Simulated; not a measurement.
# Ru2Si2HoYbBiAu, a composed functional: a self-consistent calculation at fixed positions

Program: an electronic-structure code (development build), plane waves with its own PAW datasets. The cell is a stack of two films. It was generated, and needn't be a real material.

## Input

Lengths are in Å, energies in eV and positions fractional. Keys for the starting density, mixing and convergence are left out.

```yaml
crystal:
  lattice:
    - [5.177433, -0.02509, 0.075159]
    - [1.946204, 4.023396, 0.013805]
    - [0.121998, -0.030998, 8.517065]
  atoms:
    - { symbol: Ru, position: [0.488746, 0.922396, 0.435961] }
    - { symbol: Ru, position: [0.307186, 0.492074, 0.19383] }
    - { symbol: Si, position: [0.959921, 0.683229, 0.029124] }
    - { symbol: Si, position: [0.504591, 0.919828, 0.148478] }
    - { symbol: Ho, position: [0.899535, 0.200124, 0.315616] }
    - { symbol: Yb, position: [0.027076, 0.658614, 0.725102] }
    - { symbol: Bi, position: [0.362719, 0.987607, 0.82861] }
    - { symbol: Au, position: [0.699255, 0.30671, 0.607315] }
kpoints:
  mp_grid: { grid: [4, 5, 2], shift: [0.5, 0.5, 0.0] }
magnetization:
  spin_polarized: false
scf:
  occupations: { method: fermi_dirac }
  lower_state_search: "off"
hamiltonian:
  pseudopotentials: { kind: paw }
  xc: { exchange: { slater: 0.15, pbe: 0.85 }, correlation: lyp }
basis:
  ecutwfc: 420
```

## Result

- Free energy: -63358.9848 eV per cell, -7919.8731 eV per atom (its zero depends on the PAW datasets)
- Energy extrapolated to zero smearing: -63358.5334 eV per cell
- Valence electrons: 119
- k-points at the start of the run: 20
- Spin: not polarised

Electrons near each atom are the smooth valence density's integral over a sphere (radii in Å: Ru 1.40, Si 1.40, Ho 1.40, Yb 1.40, Bi 1.40, Au 1.40). The spheres may overlap, only waves up to 11 Å⁻¹ are summed, and the values aren't ionic charges.

| Atom | Electrons |
|---|---|
| Ru 1 | 14.96 |
| Ru 2 | 15.34 |
| Si 3 | 3.69 |
| Si 4 | 3.71 |
| Ho 5 | 19.05 |
| Yb 6 | 22.24 |
| Bi 7 | 12.96 |
| Au 8 | 17.95 |

Long-wave Fourier components of the smooth valence density, as its integral over the cell times exp(-iG·r), in electrons:

| h k l | d, Å | Re | Im |
|---|---|---|---|
| 0 0 1 | 8.514 | -22.0 | 4.21 |
| 1 0 0 | 4.670 | 3.93 | 0.47 |
| 0 0 2 | 4.257 | -31.6 | -1.27 |
| 1 0 1 | 4.146 | 1.96 | -12.6 |
| 1 0 -1 | 4.045 | 3.14 | -28.2 |
| 0 1 0 | 4.033 | -0.69 | -4.20 |
| 1 1 0 | 4.030 | 4.32 | 5.05 |
| 1 1 1 | 3.669 | -19.4 | -4.95 |
| 0 1 -1 | 3.655 | 13.5 | 13.8 |
| 0 1 1 | 3.635 | -23.7 | 7.61 |
| 1 1 -1 | 3.618 | 1.25 | 20.7 |
| 1 0 2 | 3.193 | -20.2 | 8.47 |
| 1 0 -2 | 3.102 | -28.0 | 11.8 |
| 1 1 2 | 2.954 | 20.3 | -26.7 |

This state isn't known to be the ground state.
